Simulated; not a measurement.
# LaRh3O, a composed functional: a self-consistent calculation at fixed positions

Program: an electronic-structure code (development build), plane waves with its own PAW datasets. The cell is a known structure type with other elements put in, at an estimated volume. It was generated, and needn't be a real material.

## Input

Lengths are in Å, energies in eV and positions fractional. Keys for the starting density, mixing and convergence are left out.

```yaml
crystal:
  lattice:
    - [4.328316, 0.0, 0.0]
    - [0.0, 4.328316, 0.0]
    - [0.0, 0.0, 4.328316]
  atoms:
    - { symbol: La, position: [0.0, 0.0, 0.0] }
    - { symbol: Rh, position: [0.0, 0.5, 0.5] }
    - { symbol: Rh, position: [0.5, 0.0, 0.5] }
    - { symbol: Rh, position: [0.5, 0.5, 0.0] }
    - { symbol: O, position: [0.5, 0.5, 0.5] }
kpoints:
  mp_grid: { grid: [3, 3, 3], shift: [0, 0, 0] }
magnetization:
  spin_polarized: false
scf:
  occupations: { method: fermi_dirac }
hamiltonian:
  pseudopotentials: { kind: paw }
  xc: { preset: r2scan0, exx: 0.178 }
basis:
  ecutwfc: 500
```

## Result

The hybrid ran on the mesh above. Its free energy and density were then corrected to a 4×4×4 mesh, by adding the change that an r2SCAN run showed between the two meshes.

- Free energy: -26074.9955 eV per cell, -5214.9991 eV per atom (its zero depends on the PAW datasets)
- Valence electrons: 68
- k-points at the start of the run: 4
- Spin: not polarised

Electrons near each atom are the smooth valence density's integral over a sphere (radii in Å: La 1.40, Rh 1.40, O 0.95). The spheres may overlap, only waves up to 11 Å⁻¹ are summed, and the values aren't ionic charges.

| Atom | Electrons |
|---|---|
| La 1 | 8.27 |
| Rh 2 | 16.29 |
| Rh 3 | 16.29 |
| Rh 4 | 16.29 |
| O 5 | 5.69 |

Long-wave Fourier components of the smooth valence density, as its integral over the cell times exp(-iG·r), in electrons:

| h k l | d, Å | Re | Im |
|---|---|---|---|
| 0 0 1 | 4.328 | -12.0 | 0.00 |
| 0 1 0 | 4.328 | -12.0 | 0.00 |
| 1 0 0 | 4.328 | -12.0 | 0.00 |
| 0 1 1 | 3.061 | -2.60 | 0.00 |
| 0 1 -1 | 3.061 | -2.60 | 0.00 |
| 1 0 1 | 3.061 | -2.60 | 0.00 |
| 1 0 -1 | 3.061 | -2.60 | 0.00 |
| 1 1 0 | 3.061 | -2.60 | 0.00 |
| 1 -1 0 | 3.061 | -2.60 | 0.00 |
| 1 1 1 | 2.499 | 25.9 | 0.00 |
| 1 1 -1 | 2.499 | 25.9 | 0.00 |
| 1 -1 1 | 2.499 | 25.9 | 0.00 |
| 1 -1 -1 | 2.499 | 25.9 | 0.00 |
| 0 0 2 | 2.164 | 27.8 | 0.00 |

This state isn't known to be the ground state.
